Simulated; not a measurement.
# Cs3AlTe6, HSE06: a self-consistent calculation at fixed positions

Program: an electronic-structure code (development build), plane waves with its own PAW datasets. The cell is a known structure type with other elements put in, at an estimated volume. It was generated, and needn't be a real material.

## Input

Lengths are in Å, energies in eV and positions fractional. Keys for the starting density, mixing and convergence are left out.

```yaml
crystal:
  lattice:
    - [0.0, 5.442485, 5.442485]
    - [5.442485, 0.0, 5.442485]
    - [5.442485, 5.442485, 0.0]
  atoms:
    - { symbol: Cs, position: [0.75, 0.75, 0.75] }
    - { symbol: Cs, position: [0.25, 0.25, 0.25] }
    - { symbol: Cs, position: [0.0, 0.0, 0.0] }
    - { symbol: Al, position: [0.5, 0.5, 0.5] }
    - { symbol: Te, position: [0.3067, 0.6933, 0.6933] }
    - { symbol: Te, position: [0.6933, 0.3067, 0.6933] }
    - { symbol: Te, position: [0.6933, 0.3067, 0.3067] }
    - { symbol: Te, position: [0.3067, 0.6933, 0.3067] }
    - { symbol: Te, position: [0.6933, 0.6933, 0.3067] }
    - { symbol: Te, position: [0.3067, 0.3067, 0.6933] }
kpoints:
  mp_grid: { grid: [2, 2, 2], shift: [0, 0, 0] }
magnetization:
  spin_polarized: false
scf:
  occupations: { method: fermi_dirac, width: 0.1325 }
hamiltonian:
  pseudopotentials: { kind: paw }
  xc: hse06
basis:
  ecutwfc: 420
```

## Result

The hybrid ran on the mesh above. Its free energy and density were then corrected to a 3×3×3 mesh, by adding the change that a PBE run showed between the two meshes.

- Free energy: -59458.7010 eV per cell, -5945.8701 eV per atom (its zero depends on the PAW datasets)
- Valence electrons: 126
- k-points at the start of the run: 3
- Spin: not polarised

Electrons near each atom are the smooth valence density's integral over a sphere (radii in Å: Cs 1.40, Al 1.40, Te 1.40). The spheres may overlap, only waves up to 11 Å⁻¹ are summed, and the values aren't ionic charges.

| Atom | Electrons |
|---|---|
| Cs 1 | 6.72 |
| Cs 2 | 6.72 |
| Cs 3 | 6.80 |
| Al 4 | 5.92 |
| Te 5 | 14.49 |
| Te 6 | 14.49 |
| Te 7 | 14.49 |
| Te 8 | 14.49 |
| Te 9 | 14.49 |
| Te 10 | 14.49 |

Long-wave Fourier components of the smooth valence density, as its integral over the cell times exp(-iG·r), in electrons:

| h k l | d, Å | Re | Im |
|---|---|---|---|
| 0 0 1 | 6.284 | -24.5 | 0.00 |
| 0 1 0 | 6.284 | -24.5 | 0.00 |
| 1 0 0 | 6.284 | -24.5 | 0.00 |
| 1 1 1 | 6.284 | -24.5 | 0.00 |
| 0 1 1 | 5.442 | 29.0 | 0.00 |
| 1 0 1 | 5.442 | 29.0 | 0.00 |
| 1 1 0 | 5.442 | 29.0 | 0.00 |
| 0 1 -1 | 3.848 | 3.04 | 0.00 |
| 1 0 -1 | 3.848 | 3.04 | 0.00 |
| 1 1 2 | 3.848 | 3.04 | 0.00 |
| 1 2 1 | 3.848 | 3.04 | 0.00 |
| 1 -1 0 | 3.848 | 3.04 | 0.00 |
| 2 1 1 | 3.848 | 3.04 | 0.00 |
| 0 1 2 | 3.282 | 6.21 | 0.00 |

This state isn't known to be the ground state.
